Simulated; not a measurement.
# LuS2Ca, a composed functional: a self-consistent calculation at fixed positions

Program: an electronic-structure code (development build), plane waves with its own PAW datasets. The cell is a known structure type with other elements put in, at an estimated volume. It was generated, and needn't be a real material.

## Input

Lengths are in Å, energies in eV and positions fractional. Keys for the starting density, mixing and convergence are left out.

```yaml
crystal:
  lattice:
    - [1.887706, 3.269601, 0.0]
    - [-1.887706, 3.269601, 0.0]
    - [-1.887706, 1.089864, 7.149495]
  atoms:
    - { symbol: Lu, position: [0.5, 0.0, 0.5] }
    - { symbol: S, position: [0.2305, 0.539, 0.6915] }
    - { symbol: S, position: [0.7695, 0.461, 0.3085] }
    - { symbol: Ca, position: [0.0, 0.0, 0.0] }
kpoints:
  mp_grid: { grid: [3, 4, 2], shift: [0, 0, 0] }
magnetization:
  spin_polarized: false
scf:
  occupations: { method: fermi_dirac }
hamiltonian:
  pseudopotentials: { kind: paw }
  xc:
    exchange: pbe
    correlation: pbe
    exx: { coeff: 0.291, omega: 0.116 }
basis:
  ecutwfc: 420
```

## Result

The hybrid ran on the mesh above. Its free energy and density were then corrected to a 6×6×3 mesh, by adding the change that a PBE run showed between the two meshes.

- Free energy: -18362.7798 eV per cell, -4590.6949 eV per atom (its zero depends on the PAW datasets)
- Valence electrons: 47
- k-points at the start of the run: 14
- Spin: not polarised

Electrons near each atom are the smooth valence density's integral over a sphere (radii in Å: Lu 1.40, S 1.32, Ca 1.40). The spheres may overlap, only waves up to 11 Å⁻¹ are summed, and the values aren't ionic charges.

| Atom | Electrons |
|---|---|
| Lu 1 | 23.10 |
| S 2 | 5.54 |
| S 3 | 5.54 |
| Ca 4 | 8.34 |

Long-wave Fourier components of the smooth valence density, as its integral over the cell times exp(-iG·r), in electrons:

| h k l | d, Å | Re | Im |
|---|---|---|---|
| 0 0 1 | 7.149 | -18.1 | 0.00 |
| 0 0 2 | 3.575 | 20.1 | 0.00 |
| 0 1 1 | 3.232 | -11.3 | 0.00 |
| 1 0 0 | 3.232 | -11.3 | 0.00 |
| 1 1 0 | 3.232 | -11.3 | 0.00 |
| 0 1 0 | 3.127 | 17.7 | 0.00 |
| 1 0 -1 | 3.127 | 17.7 | 0.00 |
| 1 1 1 | 3.127 | 17.8 | 0.00 |
| 0 1 2 | 2.792 | 25.8 | 0.00 |
| 1 0 1 | 2.792 | 25.8 | 0.00 |
| 1 1 -1 | 2.792 | 25.8 | 0.00 |
| 0 1 -1 | 2.600 | -8.48 | 0.00 |
| 1 1 2 | 2.600 | -8.48 | 0.00 |
| 1 0 -2 | 2.600 | -8.49 | 0.00 |

This state isn't known to be the ground state.
